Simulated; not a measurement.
# KScSb2, r2SCAN0: a self-consistent calculation at fixed positions

Program: an electronic-structure code (development build), plane waves with its own PAW datasets. The cell is a known structure type with other elements put in, then strained and with its atoms displaced. It was generated, and needn't be a real material.

## Input

Lengths are in Å, energies in eV and positions fractional. Keys for the starting density, mixing and convergence are left out.

```yaml
crystal:
  lattice:
    - [3.905222, -0.000116, -0.000952]
    - [-1.952711, 3.403614, 0.007224]
    - [-0.001742, -2.25423, 7.431696]
  atoms:
    - { symbol: K, position: [0.009537, 0.00094, 0.994223] }
    - { symbol: Sc, position: [0.482193, 0.996679, 0.495194] }
    - { symbol: Sb, position: [0.25304, 0.492509, 0.70245] }
    - { symbol: Sb, position: [0.767721, 0.555588, 0.301753] }
kpoints:
  mp_grid: { grid: [3, 3, 2], shift: [0, 0, 0] }
magnetization:
  spin_polarized: false
scf:
  occupations: { method: fermi_dirac, width: 0.1447 }
hamiltonian:
  pseudopotentials: { kind: paw }
  xc: r2scan0
basis:
  ecutwfc: 500
```

## Result

The hybrid ran on the mesh above. Its free energy and density were then corrected to a 5×6×3 mesh, by adding the change that an r2SCAN run showed between the two meshes.

- Free energy: -16681.0211 eV per cell, -4170.2553 eV per atom (its zero depends on the PAW datasets)
- Valence electrons: 50
- k-points at the start of the run: 10
- Spin: not polarised

Electrons near each atom are the smooth valence density's integral over a sphere (radii in Å: K 1.40, Sc 1.40, Sb 1.40). The spheres may overlap, only waves up to 11 Å⁻¹ are summed, and the values aren't ionic charges.

| Atom | Electrons |
|---|---|
| K 1 | 7.98 |
| Sc 2 | 9.89 |
| Sb 3 | 13.33 |
| Sb 4 | 13.37 |

Long-wave Fourier components of the smooth valence density, as its integral over the cell times exp(-iG·r), in electrons:

| h k l | d, Å | Re | Im |
|---|---|---|---|
| 0 0 1 | 7.436 | -10.2 | 0.09 |
| 0 0 2 | 3.718 | -3.64 | 1.34 |
| 0 1 -1 | 3.363 | 0.82 | -0.50 |
| 1 -1 0 | 3.350 | 1.60 | -0.68 |
| 1 0 0 | 3.350 | -0.44 | -1.20 |
| 0 1 0 | 3.259 | -6.33 | 2.95 |
| 1 0 -1 | 3.240 | -6.24 | 1.00 |
| 1 -1 1 | 3.239 | -6.63 | -0.64 |
| 0 1 -2 | 2.900 | 26.6 | -2.57 |
| 1 -1 -1 | 2.898 | 26.3 | 1.48 |
| 1 0 1 | 2.897 | 27.1 | -0.53 |
| 0 1 1 | 2.711 | 6.67 | -1.44 |
| 1 0 -2 | 2.696 | 7.62 | -1.23 |
| 1 -1 2 | 2.695 | 6.22 | -0.34 |

This state isn't known to be the ground state.
